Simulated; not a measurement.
# Be2Se2, a composed functional: a self-consistent calculation at fixed positions

Program: an electronic-structure code (development build), plane waves with its own PAW datasets. The cell is a known structure type with other elements put in, then strained and with its atoms displaced. It was generated, and needn't be a real material.

## Input

Lengths are in Å, energies in eV and positions fractional. Keys for the starting density, mixing and convergence are left out.

```yaml
crystal:
  lattice:
    - [1.862431, 2.890457, -0.003621]
    - [1.87471, -2.898401, 0.005694]
    - [1.192693, 0.006853, -5.825785]
  atoms:
    - { symbol: Be, position: [0.050923, 0.958826, 0.022561] }
    - { symbol: Be, position: [0.972711, 0.000876, 0.487359] }
    - { symbol: Se, position: [0.331504, 0.683271, 0.731168] }
    - { symbol: Se, position: [0.646981, 0.366204, 0.24881] }
kpoints:
  mp_grid: { grid: [4, 4, 2], shift: [0, 0, 0] }
magnetization:
  spin_polarized: false
scf:
  occupations: { method: fermi_dirac }
hamiltonian:
  pseudopotentials: { kind: paw }
  xc:
    exchange: hjs_pbesol
    correlation: pbesol
    exx: { coeff: 0.265, omega: 0.241 }
basis:
  ecutwfc: 420
```

## Result

The hybrid ran on the mesh above. Its free energy and density were then corrected to a 6×6×3 mesh, by adding the change that a PBEsol run showed between the two meshes.

- Free energy: -11062.0459 eV per cell, -2765.5115 eV per atom (its zero depends on the PAW datasets)
- Valence electrons: 36
- k-points at the start of the run: 20
- Spin: not polarised

Electrons near each atom are the smooth valence density's integral over a sphere (radii in Å: Be 1.31, Se 1.40). The spheres may overlap, only waves up to 11 Å⁻¹ are summed, and the values aren't ionic charges.

| Atom | Electrons |
|---|---|
| Be 1 | 1.70 |
| Be 2 | 1.74 |
| Se 3 | 15.16 |
| Se 4 | 15.23 |

Long-wave Fourier components of the smooth valence density, as its integral over the cell times exp(-iG·r), in electrons:

| h k l | d, Å | Re | Im |
|---|---|---|---|
| 0 0 1 | 5.826 | -1.60 | -0.32 |
| 0 1 0 | 3.101 | -11.0 | 2.03 |
| 1 0 0 | 3.088 | -11.2 | -0.87 |
| 0 1 1 | 2.950 | -17.4 | 1.67 |
| 1 0 1 | 2.944 | 18.5 | 2.11 |
| 0 0 2 | 2.913 | -20.4 | -2.76 |
| 1 -1 0 | 2.894 | -7.72 | -2.09 |
| 1 -1 1 | 2.595 | -16.8 | -5.25 |
| 1 -1 -1 | 2.589 | 18.1 | 2.75 |
| 0 1 -1 | 2.565 | 16.5 | -3.55 |
| 1 0 -1 | 2.554 | -15.7 | -0.15 |
| 0 1 2 | 2.327 | 11.7 | -0.25 |
| 1 0 2 | 2.326 | 8.26 | 1.46 |
| 1 -1 2 | 2.057 | 7.48 | 2.64 |

This state isn't known to be the ground state.
